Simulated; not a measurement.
# PHf, Hartree-Fock: a self-consistent calculation at fixed positions

Program: an electronic-structure code (development build), plane waves with its own PAW datasets. The cell is a known structure type with other elements put in, at an estimated volume. It was generated, and needn't be a real material.

## Input

Lengths are in Å, energies in eV and positions fractional. Keys for the starting density, mixing and convergence are left out.

```yaml
crystal:
  lattice:
    - [3.303581, 0.0, 0.0]
    - [0.0, 3.303581, 0.0]
    - [0.0, 0.0, 3.303581]
  atoms:
    - { symbol: P, position: [0.5, 0.5, 0.5] }
    - { symbol: Hf, position: [0.0, 0.0, 0.0] }
kpoints:
  mp_grid: { grid: [4, 4, 4], shift: [0, 0, 0] }
magnetization:
  spin_polarized: false
scf:
  occupations: { method: fermi_dirac }
hamiltonian:
  pseudopotentials: { kind: paw }
  xc: hf
basis:
  ecutwfc: 420
```

## Result

The hybrid ran on the mesh above. Its free energy and density were then corrected to a 5×5×5 mesh, by adding the change that a PBE run showed between the two meshes.

- Free energy: -16339.4267 eV per cell, -8169.7133 eV per atom (its zero depends on the PAW datasets)
- Valence electrons: 31
- k-points at the start of the run: 10
- Spin: not polarised

Electrons near each atom are the smooth valence density's integral over a sphere (radii in Å: P 1.39, Hf 1.40). The spheres may overlap, only waves up to 11 Å⁻¹ are summed, and the values aren't ionic charges.

| Atom | Electrons |
|---|---|
| P 1 | 4.82 |
| Hf 2 | 23.70 |

Long-wave Fourier components of the smooth valence density, as the integral over the cell of the density times exp(-iG·r), in electrons:

| h k l | d, Å | Re | Im |
|---|---|---|---|
| 0 0 1 | 3.304 | 16.0 | 0.00 |
| 0 1 0 | 3.304 | 16.0 | 0.00 |
| 1 0 0 | 3.304 | 16.0 | 0.00 |
| 0 1 1 | 2.336 | 15.0 | 0.00 |
| 0 1 -1 | 2.336 | 15.0 | 0.00 |
| 1 0 1 | 2.336 | 15.0 | 0.00 |
| 1 0 -1 | 2.336 | 15.0 | 0.00 |
| 1 1 0 | 2.336 | 15.0 | 0.00 |
| 1 -1 0 | 2.336 | 15.0 | 0.00 |
| 1 1 1 | 1.907 | 11.3 | 0.00 |
| 1 1 -1 | 1.907 | 11.3 | 0.00 |
| 1 -1 1 | 1.907 | 11.3 | 0.00 |
| 1 -1 -1 | 1.907 | 11.3 | 0.00 |
| 0 0 2 | 1.652 | 9.18 | 0.00 |

This state isn't known to be the ground state.
